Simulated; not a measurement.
# SnLi2Si, a composed functional with spin-orbit coupling: a self-consistent calculation at fixed positions

Program: an electronic-structure code (development build), plane waves with its own PAW datasets. The cell is a known structure type with other elements put in, then strained and with its atoms displaced. It was generated, and needn't be a real material.

## Input

Lengths are in Å, energies in eV and positions fractional. Keys for the starting density, mixing and convergence are left out.

```yaml
crystal:
  lattice:
    - [0.01163, 3.208987, 3.140493]
    - [3.196845, -0.008038, 3.160161]
    - [3.1795, 3.21131, 0.009307]
  atoms:
    - { symbol: Sn, position: [0.076268, 0.966748, 0.001462] }
    - { symbol: Li, position: [0.417358, 0.482249, 0.561444] }
    - { symbol: Li, position: [0.253264, 0.301127, 0.226748] }
    - { symbol: Si, position: [0.879328, 0.744276, 0.706845] }
kpoints:
  mp_grid: { grid: [3, 3, 3], shift: [0, 0, 0] }
magnetization:
  noncollinear: true
  spin_orbit: true
scf:
  occupations: { method: fermi_dirac }
hamiltonian:
  pseudopotentials: { kind: paw_fr }
  xc:
    exchange: pbe
    correlation: pbe
    exx: { coeff: 0.122, omega: 0.282 }
basis:
  ecutwfc: 420
```

## Result

The hybrid ran on the mesh above. Its free energy and density were then corrected to a 5×5×5 mesh, by adding the change that a PBE run showed between the two meshes.

- Free energy: -7070.4019 eV per cell, -1767.6005 eV per atom (its zero depends on the PAW datasets)
- Valence electrons: 24
- k-points at the start of the run: 14
- Spin: spinor wavefunctions, with every site's spin moment under 0.01 μB

Electrons near each atom are the smooth valence density's integral over a sphere (radii in Å: Sn 1.40, Li 1.40, Si 1.40). The spheres may overlap, only waves up to 11 Å⁻¹ are summed, and the values aren't ionic charges.

| Atom | Electrons |
|---|---|
| Sn 1 | 12.44 |
| Li 2 | 3.21 |
| Li 3 | 2.94 |
| Si 4 | 3.34 |

Long-wave Fourier components of the smooth valence density, as its integral over the cell times exp(-iG·r), in electrons:

| h k l | d, Å | Re | Im |
|---|---|---|---|
| 0 1 0 | 3.690 | 6.52 | 1.53 |
| 1 1 1 | 3.678 | 6.69 | -2.63 |
| 0 0 1 | 3.663 | 7.41 | 0.32 |
| 1 0 0 | 3.659 | 7.88 | -6.38 |
| 1 0 1 | 3.214 | 6.55 | -3.35 |
| 0 1 1 | 3.182 | 7.17 | 1.09 |
| 1 1 0 | 3.146 | 7.06 | 0.43 |
| 1 -1 0 | 2.263 | 7.69 | -2.92 |
| 1 1 2 | 2.259 | 9.24 | -2.09 |
| 0 1 -1 | 2.252 | 8.92 | 1.31 |
| 1 2 1 | 2.247 | 9.05 | -0.74 |
| 2 1 1 | 2.244 | 7.03 | -3.60 |
| 1 0 -1 | 2.227 | 7.85 | -1.91 |
| 1 -1 1 | 1.937 | 2.99 | -4.58 |

This state isn't known to be the ground state.
